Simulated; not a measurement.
# ScRh6Ge6, a composed functional +U: a self-consistent calculation at fixed positions

Program: an electronic-structure code (development build), plane waves with its own PAW datasets. The cell is a known structure type with other elements put in, at an estimated volume. It was generated, and needn't be a real material.

## Input

Lengths are in Å, energies in eV and positions fractional. Keys for the starting density, mixing and convergence are left out.

```yaml
crystal:
  lattice:
    - [5.203518, 0.0, 0.0]
    - [-2.601759, 4.506384, 0.0]
    - [0.0, 0.0, 8.12208]
  atoms:
    - { symbol: Sc, position: [0.0, 0.0, 0.0] }
    - { symbol: Rh, position: [0.5, 0.0, 0.2489] }
    - { symbol: Rh, position: [0.5, 0.5, 0.2489] }
    - { symbol: Rh, position: [0.0, 0.5, 0.2489] }
    - { symbol: Rh, position: [0.0, 0.5, 0.7511] }
    - { symbol: Rh, position: [0.5, 0.5, 0.7511] }
    - { symbol: Rh, position: [0.5, 0.0, 0.7511] }
    - { symbol: Ge, position: [0.3333, 0.6667, 0.5] }
    - { symbol: Ge, position: [0.6666, 0.3333, 0.5] }
    - { symbol: Ge, position: [0.3333, 0.6667, 0.0] }
    - { symbol: Ge, position: [0.6666, 0.3333, 0.0] }
    - { symbol: Ge, position: [0.0, 0.0, 0.3423] }
    - { symbol: Ge, position: [0.0, 0.0, 0.6577] }
kpoints:
  mp_grid: { grid: [4, 4, 3], shift: [0.0, 0.0, 0.0] }
magnetization:
  spin_polarized: false
scf:
  occupations: { method: fermi_dirac }
  lower_state_search: "off"
hamiltonian:
  pseudopotentials: { kind: paw }
  xc: { exchange: pbe, correlation: lda }
  hubbard:
    projectors: all-electron-ortho-atomic
    sites: [{ species: Rh, l: d, u: 3.97, j: 0.44 }]
basis:
  ecutwfc: 420
```

## Result

- Free energy: -66849.6633 eV per cell, -5142.2818 eV per atom (its zero depends on the PAW datasets)
- Energy extrapolated to zero smearing: -66849.5906 eV per cell
- Valence electrons: 197
- k-points at the start of the run: 14
- Spin: not polarised

Electrons near each atom are the smooth valence density's integral over a sphere (radii in Å: Sc 1.40, Rh 1.40, Ge 1.40). The spheres may overlap, only waves up to 11 Å⁻¹ are summed, and the values aren't ionic charges.

| Atom | Electrons |
|---|---|
| Sc 1 | 9.49 |
| Rh 2 | 16.78 |
| Rh 3 | 16.78 |
| Rh 4 | 16.78 |
| Rh 5 | 16.78 |
| Rh 6 | 16.78 |
| Rh 7 | 16.78 |
| Ge 8 | 13.21 |
| Ge 9 | 13.21 |
| Ge 10 | 13.36 |
| Ge 11 | 13.36 |
| Ge 12 | 13.04 |
| Ge 13 | 13.04 |

Eigenvalues of the Hubbard occupation matrices (for one spin):

- Rh 2 4d: 0.78 0.83 0.84 0.90 0.92
- Rh 3 4d: 0.78 0.83 0.84 0.90 0.92
- Rh 4 4d: 0.78 0.83 0.84 0.90 0.92
- Rh 5 4d: 0.78 0.83 0.84 0.90 0.92
- Rh 6 4d: 0.78 0.83 0.84 0.90 0.92
- Rh 7 4d: 0.78 0.83 0.84 0.90 0.92

Long-wave Fourier components of the smooth valence density, as its integral over the cell times exp(-iG·r), in electrons:

| h k l | d, Å | Re | Im |
|---|---|---|---|
| 0 0 1 | 8.122 | -3.72 | 0.00 |
| 0 1 0 | 4.506 | -19.3 | 0.00 |
| 1 0 0 | 4.506 | -19.3 | -0.01 |
| 1 -1 0 | 4.506 | -19.3 | -0.01 |
| 0 0 2 | 4.061 | -35.6 | 0.00 |
| 0 1 1 | 3.941 | -4.61 | 0.00 |
| 0 1 -1 | 3.941 | -4.61 | 0.00 |
| 1 0 1 | 3.941 | -4.61 | 0.00 |
| 1 0 -1 | 3.941 | -4.61 | 0.00 |
| 1 -1 1 | 3.941 | -4.61 | 0.00 |
| 1 -1 -1 | 3.941 | -4.61 | 0.00 |
| 0 1 2 | 3.017 | 0.91 | 0.00 |
| 0 1 -2 | 3.017 | 0.91 | 0.00 |
| 1 0 2 | 3.017 | 0.90 | -0.01 |

This state isn't known to be the ground state.
